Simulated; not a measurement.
# TlTiF3, r2SCAN0: a self-consistent calculation at fixed positions

Program: an electronic-structure code (development build), plane waves with its own PAW datasets. The cell is a known structure type with other elements put in, at an estimated volume. It was generated, and needn't be a real material.

## Input

Lengths are in Å, energies in eV and positions fractional. Keys for the starting density, mixing and convergence are left out.

```yaml
crystal:
  lattice:
    - [4.15628518, 0.0, 0.0]
    - [0.0, 4.15628518, 0.0]
    - [0.0, 0.0, 4.15628518]
  atoms:
    - { symbol: Tl, position: [0.0, 0.0, 0.0], spin: 0.0 }
    - { symbol: Ti, position: [0.5, 0.5, 0.5], spin: 1.0 }
    - { symbol: F, position: [0.0, 0.5, 0.5], spin: 0.0 }
    - { symbol: F, position: [0.5, 0.0, 0.5], spin: 0.0 }
    - { symbol: F, position: [0.5, 0.5, 0.0], spin: 0.0 }
kpoints:
  mp_grid: { grid: [3, 3, 3], shift: [0, 0, 0] }
magnetization:
  spin_polarized: true
scf:
  occupations: { method: methfessel_paxton, width: 0.1843 }
hamiltonian:
  pseudopotentials: { kind: paw }
  xc: r2scan0
basis:
  ecutwfc: 500
```

## Result

The hybrid ran on the mesh above. Its free energy and density were then corrected to a 4×4×4 mesh, by adding the change that an r2SCAN run showed between the two meshes.

- Free energy: -16392.3149 eV per cell, -3278.4630 eV per atom (its zero depends on the PAW datasets)
- Valence electrons: 46
- Spin: collinear
- Total spin moment of the cell: about 2.0 μB

Electrons near each atom are the smooth valence density's integral over a sphere (radii in Å: Tl 1.40, Ti 1.40, F 0.96). The spheres may overlap, only waves up to 11 Å⁻¹ are summed, and the values aren't ionic charges. The spin moments are the program's own, from other spheres that don't overlap.

| Atom | Electrons | Spin moment, μB |
|---|---|---|
| Tl 1 | 11.14 | 0.01 |
| Ti 2 | 11.19 | 1.38 |
| F 3 | 6.80 | 0.03 |
| F 4 | 6.80 | 0.03 |
| F 5 | 6.80 | 0.03 |

Long-wave Fourier components of the smooth valence density, as its integral over the cell times exp(-iG·r), in electrons:

| h k l | d, Å | Re | Im |
|---|---|---|---|
| 0 0 1 | 4.156 | -6.15 | 0.00 |
| 0 1 0 | 4.156 | -6.15 | 0.00 |
| 1 0 0 | 4.156 | -6.15 | 0.00 |
| 0 1 1 | 2.939 | 8.53 | 0.00 |
| 0 1 -1 | 2.939 | 8.64 | 0.00 |
| 1 0 1 | 2.939 | 8.53 | 0.00 |
| 1 0 -1 | 2.939 | 8.64 | 0.00 |
| 1 1 0 | 2.939 | 8.64 | 0.00 |
| 1 -1 0 | 2.939 | 8.53 | 0.00 |
| 1 1 1 | 2.400 | 13.6 | 0.00 |
| 1 1 -1 | 2.400 | 13.5 | 0.00 |
| 1 -1 1 | 2.400 | 13.6 | 0.00 |
| 1 -1 -1 | 2.400 | 13.6 | 0.00 |
| 0 0 2 | 2.078 | 22.0 | 0.00 |

This state isn't known to be the ground state. A hybrid can settle in a wrong state on a partly filled d or f shell, so these values are doubtful.
